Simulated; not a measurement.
# C3N3Cd, r2SCAN: a self-consistent calculation at fixed positions

Program: an electronic-structure code (development build), plane waves with its own PAW datasets. The system is an isolated atom, molecule or cluster in a periodic box.

## Input

Lengths are in Å, energies in eV and positions fractional. Keys for the starting density, mixing and convergence are left out.

```yaml
crystal:
  lattice:
    - [14.651433, 0.0, 0.0]
    - [0.0, 14.299885, 0.0]
    - [0.0, 0.0, 11.790084]
  atoms:
    - { symbol: C, position: [0.592335737, 0.596102719, 0.572940147], spin: 0.1429 }
    - { symbol: "N", position: [0.667028331, 0.623035559, 0.567429069], spin: 0.1429 }
    - { symbol: Cd, position: [0.466874122, 0.545104097, 0.582072039], spin: 0.1429 }
    - { symbol: C, position: [0.381272942, 0.622436831, 0.479467413], spin: 0.1429 }
    - { symbol: "N", position: [0.332971669, 0.673383924, 0.417927961], spin: 0.1429 }
    - { symbol: C, position: [0.463868398, 0.407305858, 0.517243456], spin: 0.1429 }
    - { symbol: "N", position: [0.462150652, 0.326616076, 0.486315865], spin: 0.1429 }
kpoints:
  mp_grid: { grid: [1, 1, 1], shift: [0.0, 0.0, 0.0] }
magnetization:
  spin_polarized: true
scf:
  occupations: { method: fermi_dirac }
hamiltonian:
  pseudopotentials: { kind: paw }
  xc: r2scan
basis:
  ecutwfc: 500
```

## Result

- Free energy: -10168.4913 eV per cell, -1452.6416 eV per atom (its zero depends on the PAW datasets)
- Energy extrapolated to zero smearing: -10168.4153 eV per cell
- Valence electrons: 47
- k-points at the start of the run: 1
- Spin: collinear
- Total spin moment of the cell: about 0.9 μB

Electrons near each atom are the smooth valence density's integral over a sphere (radii in Å: C 1.06, N 1.02, Cd 1.40). The spheres may overlap, only waves up to 11 Å⁻¹ are summed, and the values aren't ionic charges. The spin moments are the program's own, from other spheres that don't overlap.

| Atom | Electrons | Spin moment, μB |
|---|---|---|
| C 1 | 4.66 | 0.03 |
| N 2 | 5.18 | 0.06 |
| Cd 3 | 19.07 | 0.06 |
| C 4 | 4.28 | 0.04 |
| N 5 | 4.96 | 0.10 |
| C 6 | 4.39 | 0.05 |
| N 7 | 5.05 | 0.08 |

Long-wave Fourier components of the smooth valence density, as its integral over the cell times exp(-iG·r), in electrons:

| h k l | d, Å | Re | Im |
|---|---|---|---|
| 1 0 0 | 14.651 | -38.6 | -6.48 |
| 0 1 0 | 14.300 | -35.9 | 11.7 |
| 0 0 1 | 11.790 | -41.5 | 10.1 |
| 1 1 0 | 10.234 | 31.4 | -2.48 |
| 1 -1 0 | 10.234 | 29.5 | 10.4 |
| 1 0 1 | 9.185 | 30.9 | -3.92 |
| 1 0 -1 | 9.185 | 37.4 | 15.6 |
| 0 1 1 | 9.097 | 29.0 | -19.8 |
| 0 1 -1 | 9.097 | 34.1 | 0.68 |
| 1 1 1 | 7.728 | -23.3 | 7.82 |
| 1 1 -1 | 7.728 | -31.6 | -4.90 |
| 1 -1 1 | 7.728 | -27.5 | 4.16 |
| 1 -1 -1 | 7.728 | -24.6 | -21.4 |
| 2 0 0 | 7.326 | 20.9 | 11.3 |

This state isn't known to be the ground state.
